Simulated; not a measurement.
# VN, PBE: a self-consistent calculation at fixed positions

Program: an electronic-structure code (development build), plane waves with its own PAW datasets. The cell matches entry 9008765 of the Crystallography Open Database, at 1.127 times its volume per atom.

## Input

Lengths are in Å, energies in eV and positions fractional. Keys for the starting density, mixing and convergence are left out.

```yaml
crystal:
  lattice:
    - [0.0, 2.148257, 2.148257]
    - [2.148257, 0.0, 2.148257]
    - [2.148257, 2.148257, 0.0]
  atoms:
    - { symbol: V, position: [0.0, 0.0, 0.0] }
    - { symbol: "N", position: [0.5, 0.5, 0.5] }
kpoints:
  mp_grid: { grid: [7, 7, 7], shift: [0.0, 0.0, 0.0] }
magnetization:
  spin_polarized: false
scf:
  occupations: { method: fermi_dirac }
  lower_state_search: "off"
hamiltonian:
  pseudopotentials: { kind: paw }
  xc: pbe
basis:
  ecutwfc: 420
```

## Result

- Free energy: -3298.1314 eV per cell, -1649.0657 eV per atom (its zero depends on the PAW datasets)
- Energy extrapolated to zero smearing: -3298.0979 eV per cell
- Valence electrons: 18
- k-points at the start of the run: 20
- Spin: not polarised

Electrons near each atom are the smooth valence density's integral over a sphere (radii in Å: V 1.40, N 1.02). The spheres may overlap, only waves up to 11 Å⁻¹ are summed, and the values aren't ionic charges.

| Atom | Electrons |
|---|---|
| V 1 | 12.51 |
| N 2 | 4.91 |

Long-wave Fourier components of the smooth valence density, as its integral over the cell times exp(-iG·r), in electrons:

| h k l | d, Å | Re | Im |
|---|---|---|---|
| 0 0 1 | 2.481 | 4.29 | 0.00 |
| 0 1 0 | 2.481 | 4.29 | 0.00 |
| 1 0 0 | 2.481 | 4.29 | 0.00 |
| 1 1 1 | 2.481 | 4.29 | 0.00 |
| 0 1 1 | 2.148 | 8.47 | 0.00 |
| 1 0 1 | 2.148 | 8.47 | 0.00 |
| 1 1 0 | 2.148 | 8.47 | 0.00 |
| 0 1 -1 | 1.519 | 4.88 | 0.00 |
| 1 0 -1 | 1.519 | 4.88 | 0.00 |
| 1 1 2 | 1.519 | 4.88 | 0.00 |
| 1 2 1 | 1.519 | 4.88 | 0.00 |
| 1 -1 0 | 1.519 | 4.88 | 0.00 |
| 2 1 1 | 1.519 | 4.88 | 0.00 |
| 0 1 2 | 1.295 | 2.14 | 0.00 |

This state isn't known to be the ground state.
